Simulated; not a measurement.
# Se2ErRb, a composed functional: a self-consistent calculation at fixed positions

Program: an electronic-structure code (development build), plane waves with its own PAW datasets. The cell matches entry 4318777 of the Crystallography Open Database, at 1.036 times its volume per atom.

## Input

Lengths are in Å, energies in eV and positions fractional. Keys for the starting density, mixing and convergence are left out.

```yaml
crystal:
  lattice:
    - [4.203356, 0.0, 0.0]
    - [-2.101678, 3.640217, 0.0]
    - [0.0, -2.426808, 7.951851]
  atoms:
    - { symbol: Se, position: [0.2322, 0.4644, 0.6966] }
    - { symbol: Se, position: [0.7678, 0.5356, 0.3034] }
    - { symbol: Er, position: [0.5, 0.0, 0.5] }
    - { symbol: Rb, position: [0.0, 0.0, 0.0] }
kpoints:
  mp_grid: { grid: [5, 5, 3], shift: [0.0, 0.0, 0.0] }
magnetization:
  spin_polarized: false
scf:
  occupations: { method: fermi_dirac }
  lower_state_search: standard
hamiltonian:
  pseudopotentials: { kind: paw }
  xc: { exchange: r2scan, correlation: pbe }
basis:
  ecutwfc: 500
```

## Result

- Free energy: -26335.1815 eV per cell, -6583.7954 eV per atom (its zero depends on the PAW datasets)
- Energy extrapolated to zero smearing: -26334.9964 eV per cell
- Valence electrons: 63
- k-points at the start of the run: 24
- Spin: not polarised

Electrons near each atom are the smooth valence density's integral over a sphere (radii in Å: Se 1.40, Er 1.40, Rb 1.40). The spheres may overlap, only waves up to 11 Å⁻¹ are summed, and the values aren't ionic charges.

| Atom | Electrons |
|---|---|
| Se 1 | 15.14 |
| Se 2 | 15.14 |
| Er 3 | 19.79 |
| Rb 4 | 7.44 |

Long-wave Fourier components of the smooth valence density, as its integral over the cell times exp(-iG·r), in electrons:

| h k l | d, Å | Re | Im |
|---|---|---|---|
| 0 0 1 | 7.952 | -22.5 | 0.00 |
| 0 0 2 | 3.976 | 2.20 | 0.00 |
| 1 0 0 | 3.599 | -8.13 | 0.00 |
| 1 -1 0 | 3.599 | -8.13 | 0.00 |
| 0 1 -1 | 3.599 | -8.12 | 0.00 |
| 0 1 0 | 3.482 | -2.69 | 0.00 |
| 1 0 -1 | 3.482 | -2.70 | 0.00 |
| 1 -1 1 | 3.482 | -2.70 | 0.00 |
| 0 1 -2 | 3.107 | 39.4 | 0.00 |
| 1 0 1 | 3.107 | 39.4 | 0.00 |
| 1 -1 -1 | 3.107 | 39.4 | 0.00 |
| 0 1 1 | 2.894 | 1.18 | 0.00 |
| 1 0 -2 | 2.894 | 1.19 | 0.00 |
| 1 -1 2 | 2.894 | 1.19 | 0.00 |

This state isn't known to be the ground state.
